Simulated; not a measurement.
# Tl3Y, PBE: a self-consistent calculation at fixed positions

Program: an electronic-structure code (development build), plane waves with its own PAW datasets. The cell is strained, with displaced atoms. It was generated, and needn't be a real material.

## Input

Lengths are in Å, energies in eV and positions fractional. Keys for the starting density, mixing and convergence are left out.

```yaml
crystal:
  lattice:
    - [4.737198, -0.050611, -0.032628]
    - [-0.050611, 4.749643, 0.138473]
    - [-0.032628, 0.138473, 4.791641]
  atoms:
    - { symbol: Tl, position: [0.037496, 0.524983, 0.421941] }
    - { symbol: Tl, position: [0.423157, 0.910025, 0.567218] }
    - { symbol: Tl, position: [0.551001, 0.438075, 0.040112] }
    - { symbol: "Y", position: [0.004278, 0.045865, 0.993277] }
kpoints:
  mp_grid: { grid: [4, 4, 4], shift: [0.5, 0.0, 0.5] }
magnetization:
  spin_polarized: false
scf:
  occupations: { method: fermi_dirac, width: 0.0107 }
  lower_state_search: "off"
hamiltonian:
  pseudopotentials: { kind: paw }
  xc: pbe
basis:
  ecutwfc: 420
```

## Result

- Free energy: -38180.8302 eV per cell, -9545.2076 eV per atom (its zero depends on the PAW datasets)
- Energy extrapolated to zero smearing: -38180.8294 eV per cell
- Valence electrons: 50
- k-points at the start of the run: 32
- Spin: not polarised

Electrons near each atom are the smooth valence density's integral over a sphere (radii in Å: Tl 1.40, Y 1.40). The spheres may overlap, only waves up to 11 Å⁻¹ are summed, and the values aren't ionic charges.

| Atom | Electrons |
|---|---|
| Tl 1 | 11.44 |
| Tl 2 | 11.41 |
| Tl 3 | 11.39 |
| Y 4 | 8.89 |

Long-wave Fourier components of the smooth valence density, as its integral over the cell times exp(-iG·r), in electrons:

| h k l | d, Å | Re | Im |
|---|---|---|---|
| 0 0 1 | 4.785 | -0.39 | -2.73 |
| 0 1 0 | 4.743 | -3.08 | 0.83 |
| 1 0 0 | 4.736 | -0.72 | -3.97 |
| 0 1 1 | 3.470 | -2.39 | -1.12 |
| 1 0 -1 | 3.388 | -2.94 | 11.4 |
| 1 -1 0 | 3.387 | -3.97 | -2.30 |
| 1 0 1 | 3.345 | -0.43 | 2.74 |
| 1 1 0 | 3.317 | 2.19 | -4.97 |
| 0 1 -1 | 3.275 | 1.16 | -17.2 |
| 1 -1 -1 | 2.833 | 22.0 | -3.13 |
| 1 1 1 | 2.767 | 22.0 | 1.84 |
| 1 -1 1 | 2.701 | 18.7 | -4.15 |
| 1 1 -1 | 2.687 | 14.4 | 1.68 |
| 0 0 2 | 2.393 | 14.6 | -1.76 |

This state isn't known to be the ground state.
